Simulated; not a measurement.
# O8F2Hg2, PBE with spin-orbit coupling: a self-consistent calculation at fixed positions

Program: an electronic-structure code (development build), plane waves with its own PAW datasets. The cell is a known structure type with other elements put in, at an estimated volume. It was generated, and needn't be a real material.

## Input

Lengths are in Å, energies in eV and positions fractional. Keys for the starting density, mixing and convergence are left out.

```yaml
crystal:
  lattice:
    - [4.607242, 0.0, 0.0]
    - [0.0, 4.640027, 0.0]
    - [0.0, 0.0, 6.33726]
  atoms:
    - { symbol: O, position: [0.7124, 0.0393, 0.0] }
    - { symbol: O, position: [0.2876, 0.5393, 0.5] }
    - { symbol: F, position: [0.6745, 0.7444, 0.0] }
    - { symbol: F, position: [0.3255, 0.2444, 0.5] }
    - { symbol: O, position: [0.8104, 0.6061, 0.1791] }
    - { symbol: O, position: [0.8104, 0.6061, 0.8209] }
    - { symbol: O, position: [0.1896, 0.1061, 0.6791] }
    - { symbol: O, position: [0.1896, 0.1061, 0.3209] }
    - { symbol: Hg, position: [0.17242, 0.25, 0.0] }
    - { symbol: Hg, position: [0.82758, 0.75, 0.5] }
    - { symbol: O, position: [0.3709, 0.682, 0.0] }
    - { symbol: O, position: [0.6291, 0.182, 0.5] }
kpoints:
  mp_grid: { grid: [4, 4, 3], shift: [0.0, 0.5, 0.0] }
magnetization:
  noncollinear: true
  spin_orbit: true
scf:
  occupations: { method: methfessel_paxton, width: 0.0308 }
hamiltonian:
  pseudopotentials: { kind: paw_fr }
  xc: pbe
basis:
  ecutwfc: 420
```

## Result

- Free energy: -33811.9964 eV per cell, -2817.6664 eV per atom (its zero depends on the PAW datasets)
- Energy extrapolated to zero smearing: -33811.9962 eV per cell
- Valence electrons: 102
- k-points at the start of the run: 12
- Spin: spinor wavefunctions, with every site's spin moment under 0.01 μB

Electrons near each atom are the smooth valence density's integral over a sphere (radii in Å: O 0.95, F 0.96, Hg 1.40). The spheres may overlap, only waves up to 11 Å⁻¹ are summed, and the values aren't ionic charges.

| Atom | Electrons |
|---|---|
| O 1 | 5.66 |
| O 2 | 5.66 |
| F 3 | 7.20 |
| F 4 | 7.20 |
| O 5 | 5.61 |
| O 6 | 5.61 |
| O 7 | 5.61 |
| O 8 | 5.61 |
| Hg 9 | 18.54 |
| Hg 10 | 18.54 |
| O 11 | 5.60 |
| O 12 | 5.60 |

Long-wave Fourier components of the smooth valence density, as its integral over the cell times exp(-iG·r), in electrons:

| h k l | d, Å | Re | Im |
|---|---|---|---|
| 1 0 0 | 4.607 | 7.64 | 0.00 |
| 0 1 1 | 3.744 | -1.60 | -6.39 |
| 0 1 -1 | 3.744 | -1.60 | -6.39 |
| 1 0 1 | 3.727 | 0.00 | -5.72 |
| 1 0 -1 | 3.727 | 0.00 | -5.72 |
| 1 1 0 | 3.269 | -34.6 | -2.34 |
| 1 -1 0 | 3.269 | 34.6 | -2.34 |
| 0 0 2 | 3.169 | 42.3 | 0.00 |
| 1 1 1 | 2.905 | -1.54 | -18.8 |
| 1 1 -1 | 2.905 | -1.54 | -18.8 |
| 1 -1 1 | 2.905 | -1.54 | 18.8 |
| 1 -1 -1 | 2.905 | -1.54 | 18.8 |
| 1 0 2 | 2.611 | -4.55 | 0.00 |
| 1 0 -2 | 2.611 | -4.55 | 0.00 |

A later search on this cell and these settings reached a state 11 meV per atom lower, so the state above isn't the ground state.
